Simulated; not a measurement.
# LaF6Ti, PBE: a self-consistent calculation at fixed positions

Program: an electronic-structure code (development build), plane waves with its own PAW datasets. The cell is a known structure type with other elements put in, at an estimated volume. It was generated, and needn't be a real material.

## Input

Lengths are in Å, energies in eV and positions fractional. Keys for the starting density, mixing and convergence are left out.

```yaml
crystal:
  lattice:
    - [2.909114, 1.679573, 4.750561]
    - [-2.909114, 1.679573, 4.750561]
    - [-2.909114, -5.03873, 0.0]
  atoms:
    - { symbol: La, position: [0.0, 0.5, 0.5] }
    - { symbol: F, position: [0.468, 0.724, 0.234] }
    - { symbol: F, position: [0.958, 0.234, 0.724] }
    - { symbol: F, position: [0.958, 0.234, 0.234] }
    - { symbol: F, position: [0.532, 0.276, 0.766] }
    - { symbol: F, position: [0.042, 0.766, 0.766] }
    - { symbol: F, position: [0.042, 0.766, 0.276] }
    - { symbol: Ti, position: [0.0, 0.0, 0.0] }
kpoints:
  mp_grid: { grid: [5, 4, 4], shift: [0.5, 0.0, 0.0] }
magnetization:
  spin_polarized: false
scf:
  occupations: { method: gaussian, width: 0.0366 }
  lower_state_search: "off"
hamiltonian:
  pseudopotentials: { kind: paw }
  xc: pbe
basis:
  ecutwfc: 420
```

## Result

- Free energy: -13611.1102 eV per cell, -1701.3888 eV per atom (its zero depends on the PAW datasets)
- Energy extrapolated to zero smearing: -13611.1033 eV per cell
- Valence electrons: 65
- k-points at the start of the run: 42
- Spin: not polarised

Electrons near each atom are the smooth valence density's integral over a sphere (radii in Å: La 1.40, F 0.96, Ti 1.40). The spheres may overlap, only waves up to 11 Å⁻¹ are summed, and the values aren't ionic charges.

| Atom | Electrons |
|---|---|
| La 1 | 8.51 |
| F 2 | 6.77 |
| F 3 | 6.77 |
| F 4 | 6.77 |
| F 5 | 6.77 |
| F 6 | 6.77 |
| F 7 | 6.77 |
| Ti 8 | 11.84 |

Long-wave Fourier components of the smooth valence density, as its integral over the cell times exp(-iG·r), in electrons:

| h k l | d, Å | Re | Im |
|---|---|---|---|
| 0 1 0 | 4.751 | 2.82 | 0.00 |
| 1 0 -1 | 4.751 | 2.82 | 0.00 |
| 0 0 1 | 4.751 | 2.82 | 0.00 |
| 1 1 0 | 4.751 | 16.2 | 0.00 |
| 0 1 1 | 4.114 | 26.7 | 0.00 |
| 1 1 -1 | 4.114 | 26.7 | 0.00 |
| 1 0 0 | 4.114 | 26.7 | 0.00 |
| 1 -1 -1 | 2.909 | 0.19 | 0.00 |
| 0 1 -1 | 2.909 | 0.19 | 0.00 |
| 1 0 -2 | 2.909 | 0.19 | 0.00 |
| 1 2 0 | 2.909 | 0.86 | 0.00 |
| 2 1 -1 | 2.909 | 0.86 | 0.00 |
| 1 1 1 | 2.909 | 0.86 | 0.00 |
| 1 -1 -2 | 2.481 | -0.18 | 0.00 |

This state isn't known to be the ground state.
